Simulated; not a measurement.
# Si4Nd2Co4, PBE: a self-consistent calculation at fixed positions

Program: an electronic-structure code (development build), plane waves with its own PAW datasets. The cell is disordered. It was generated, and needn't be a real material.

## Input

Lengths are in Å, energies in eV and positions fractional. Keys for the starting density, mixing and convergence are left out.

```yaml
crystal:
  lattice:
    - [5.305691, -0.63702, -0.39252]
    - [-1.122699, 5.81332, 0.151352]
    - [0.085828, 0.126965, 5.41962]
  atoms:
    - { symbol: Si, position: [0.368041, 0.79041, 0.074015] }
    - { symbol: Si, position: [0.108453, 0.266344, 0.621951] }
    - { symbol: Si, position: [0.37056, 0.168406, 0.388478] }
    - { symbol: Si, position: [0.111015, 0.587376, 0.790908] }
    - { symbol: Nd, position: [0.828713, 0.360442, 0.171128] }
    - { symbol: Nd, position: [0.651935, 0.931963, 0.668464] }
    - { symbol: Co, position: [0.386047, 0.545292, 0.388296] }
    - { symbol: Co, position: [0.269449, 0.126294, 0.972809] }
    - { symbol: Co, position: [0.12184, 0.794691, 0.439017] }
    - { symbol: Co, position: [0.803758, 0.875455, 0.169567] }
kpoints:
  mp_grid: { grid: [4, 3, 4], shift: [0.5, 0.5, 0.0] }
magnetization:
  spin_polarized: false
scf:
  occupations: { method: fermi_dirac }
  lower_state_search: "off"
hamiltonian:
  pseudopotentials: { kind: paw }
  xc: pbe
basis:
  ecutwfc: 420
```

## Result

- Free energy: -37705.4563 eV per cell, -3770.5456 eV per atom (its zero depends on the PAW datasets)
- Energy extrapolated to zero smearing: -37704.9124 eV per cell
- Valence electrons: 112
- k-points at the start of the run: 24
- Spin: not polarised

Electrons near each atom are the smooth valence density's integral over a sphere (radii in Å: Si 1.40, Nd 1.40, Co 1.39). The spheres may overlap, only waves up to 11 Å⁻¹ are summed, and the values aren't ionic charges.

| Atom | Electrons |
|---|---|
| Si 1 | 4.10 |
| Si 2 | 4.12 |
| Si 3 | 4.09 |
| Si 4 | 3.94 |
| Nd 5 | 11.70 |
| Nd 6 | 11.79 |
| Co 7 | 17.16 |
| Co 8 | 16.83 |
| Co 9 | 17.10 |
| Co 10 | 16.73 |

Long-wave Fourier components of the smooth valence density, as its integral over the cell times exp(-iG·r), in electrons:

| h k l | d, Å | Re | Im |
|---|---|---|---|
| 0 1 0 | 5.636 | 13.6 | 14.2 |
| 0 0 1 | 5.410 | -4.54 | -25.1 |
| 1 0 0 | 5.095 | 2.01 | -10.8 |
| 1 -1 0 | 4.526 | 9.78 | 3.05 |
| 0 1 1 | 3.959 | 23.4 | -11.5 |
| 0 1 -1 | 3.848 | 5.09 | -30.2 |
| 1 0 -1 | 3.803 | -2.65 | 14.4 |
| 1 0 1 | 3.622 | 7.90 | 3.77 |
| 1 -1 -1 | 3.590 | 9.05 | -2.09 |
| 1 -1 1 | 3.364 | 9.40 | -15.3 |
| 1 1 0 | 3.311 | 1.61 | 12.4 |
| 1 -2 0 | 2.862 | 15.7 | -10.9 |
| 1 1 -1 | 2.843 | -33.9 | -0.84 |
| 0 2 0 | 2.818 | 1.00 | 9.40 |

This state isn't known to be the ground state.
